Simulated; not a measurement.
# Cl6Cs2Mn, a composed functional: a self-consistent calculation at fixed positions

Program: an electronic-structure code (development build), plane waves with its own PAW datasets. The cell is a known structure type with other elements put in, at an estimated volume. It was generated, and needn't be a real material.

## Input

Lengths are in Å, energies in eV and positions fractional. Keys for the starting density, mixing and convergence are left out.

```yaml
crystal:
  lattice:
    - [0.0, 4.951608, 4.951608]
    - [4.951608, 0.0, 4.951608]
    - [4.951608, 4.951608, 0.0]
  atoms:
    - { symbol: Cl, position: [0.764, 0.236, 0.236] }
    - { symbol: Cl, position: [0.236, 0.764, 0.236] }
    - { symbol: Cl, position: [0.236, 0.764, 0.764] }
    - { symbol: Cl, position: [0.764, 0.236, 0.764] }
    - { symbol: Cl, position: [0.236, 0.236, 0.764] }
    - { symbol: Cl, position: [0.764, 0.764, 0.236] }
    - { symbol: Cs, position: [0.25, 0.25, 0.25] }
    - { symbol: Cs, position: [0.75, 0.75, 0.75] }
    - { symbol: Mn, position: [0.0, 0.0, 0.0] }
kpoints:
  mp_grid: { grid: [3, 3, 3], shift: [0.0, 0.0, 0.0] }
magnetization:
  spin_polarized: false
scf:
  occupations: { method: fermi_dirac }
  lower_state_search: "off"
hamiltonian:
  pseudopotentials: { kind: paw }
  xc: { exchange: r2scan, correlation: pbe }
basis:
  ecutwfc: 500
```

## Result

- Free energy: -21789.3506 eV per cell, -2421.0390 eV per atom (its zero depends on the PAW datasets)
- Energy extrapolated to zero smearing: -21789.1575 eV per cell
- Valence electrons: 75
- k-points at the start of the run: 4
- Spin: not polarised

Electrons near each atom are the smooth valence density's integral over a sphere (radii in Å: Cl 1.28, Cs 1.40, Mn 1.40). The spheres may overlap, only waves up to 11 Å⁻¹ are summed, and the values aren't ionic charges.

| Atom | Electrons |
|---|---|
| Cl 1 | 6.22 |
| Cl 2 | 6.22 |
| Cl 3 | 6.22 |
| Cl 4 | 6.22 |
| Cl 5 | 6.22 |
| Cl 6 | 6.22 |
| Cs 7 | 6.71 |
| Cs 8 | 6.71 |
| Mn 9 | 14.46 |

Long-wave Fourier components of the smooth valence density, as its integral over the cell times exp(-iG·r), in electrons:

| h k l | d, Å | Re | Im |
|---|---|---|---|
| 0 1 0 | 5.718 | 16.2 | 0.00 |
| 1 0 0 | 5.718 | 16.2 | 0.00 |
| 1 1 1 | 5.718 | 16.2 | 0.00 |
| 0 0 1 | 5.718 | 16.2 | 0.00 |
| 0 1 1 | 4.952 | 12.2 | 0.00 |
| 1 0 1 | 4.952 | 12.2 | 0.00 |
| 1 1 0 | 4.952 | 12.2 | 0.00 |
| 1 2 1 | 3.501 | 10.6 | 0.00 |
| 1 -1 0 | 3.501 | 10.6 | 0.00 |
| 2 1 1 | 3.501 | 10.6 | 0.00 |
| 0 1 -1 | 3.501 | 10.6 | 0.00 |
| 1 0 -1 | 3.501 | 10.6 | 0.00 |
| 1 1 2 | 3.501 | 10.6 | 0.00 |
| 0 2 1 | 2.986 | 9.56 | 0.00 |

This state isn't known to be the ground state.
